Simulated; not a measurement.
# CNSH5, PBE: a self-consistent calculation at fixed positions

Program: an electronic-structure code (development build), plane waves with its own PAW datasets. The system is an isolated atom, molecule or cluster in a periodic box.

## Input

Lengths are in Å, energies in eV and positions fractional. Keys for the starting density, mixing and convergence are left out.

```yaml
crystal:
  lattice:
    - [10.163263, 0.0, 0.0]
    - [0.0, 10.878774, 0.0]
    - [0.0, 0.0, 10.817841]
  atoms:
    - { symbol: C, position: [0.508384207, 0.534818001, 0.432165549] }
    - { symbol: "N", position: [0.473874558, 0.417417993, 0.488033134] }
    - { symbol: S, position: [0.559364106, 0.637854868, 0.554317922] }
    - { symbol: H, position: [0.428488198, 0.5723783, 0.387798972] }
    - { symbol: H, position: [0.586134592, 0.517767835, 0.364184962] }
    - { symbol: H, position: [0.387640777, 0.429096724, 0.534880943] }
    - { symbol: H, position: [0.449569672, 0.362145132, 0.417909278] }
    - { symbol: H, position: [0.612359223, 0.554430109, 0.635815038] }
kpoints:
  mp_grid: { grid: [1, 1, 1], shift: [0.0, 0.0, 0.0] }
magnetization:
  spin_polarized: false
scf:
  occupations: { method: fixed }
  lower_state_search: "off"
hamiltonian:
  pseudopotentials: { kind: paw }
  xc: pbe
basis:
  ecutwfc: 420
```

## Result

- Free energy: -1616.9079 eV per cell, -202.1135 eV per atom (its zero depends on the PAW datasets)
- Valence electrons: 20
- k-points at the start of the run: 1
- Spin: not polarised

Electrons near each atom are the smooth valence density's integral over a sphere (radii in Å: C 1.06, N 1.02, S 1.32, H 0.66). The spheres may overlap, only waves up to 11 Å⁻¹ are summed, and the values aren't ionic charges.

| Atom | Electrons |
|---|---|
| C 1 | 4.69 |
| N 2 | 5.49 |
| S 3 | 5.64 |
| H 4 | 0.97 |
| H 5 | 0.88 |
| H 6 | 0.97 |
| H 7 | 1.01 |
| H 8 | 0.73 |

Long-wave Fourier components of the smooth valence density, as its integral over the cell times exp(-iG·r), in electrons:

| h k l | d, Å | Re | Im |
|---|---|---|---|
| 0 1 0 | 10.879 | -15.7 | 2.50 |
| 0 0 1 | 10.818 | -17.5 | -0.81 |
| 1 0 0 | 10.163 | -17.8 | 1.34 |
| 0 1 1 | 7.671 | 12.3 | -0.55 |
| 0 1 -1 | 7.671 | 15.0 | -3.11 |
| 1 1 0 | 7.427 | 11.7 | -2.70 |
| 1 -1 0 | 7.427 | 16.4 | 1.20 |
| 1 0 1 | 7.407 | 14.7 | 0.04 |
| 1 0 -1 | 7.407 | 16.6 | -1.90 |
| 1 1 1 | 6.123 | -8.46 | -0.08 |
| 1 1 -1 | 6.123 | -11.9 | 3.68 |
| 1 -1 1 | 6.123 | -15.0 | -1.78 |
| 1 -1 -1 | 6.123 | -13.9 | -0.15 |
| 0 2 0 | 5.439 | 6.80 | -2.10 |

This state isn't known to be the ground state.
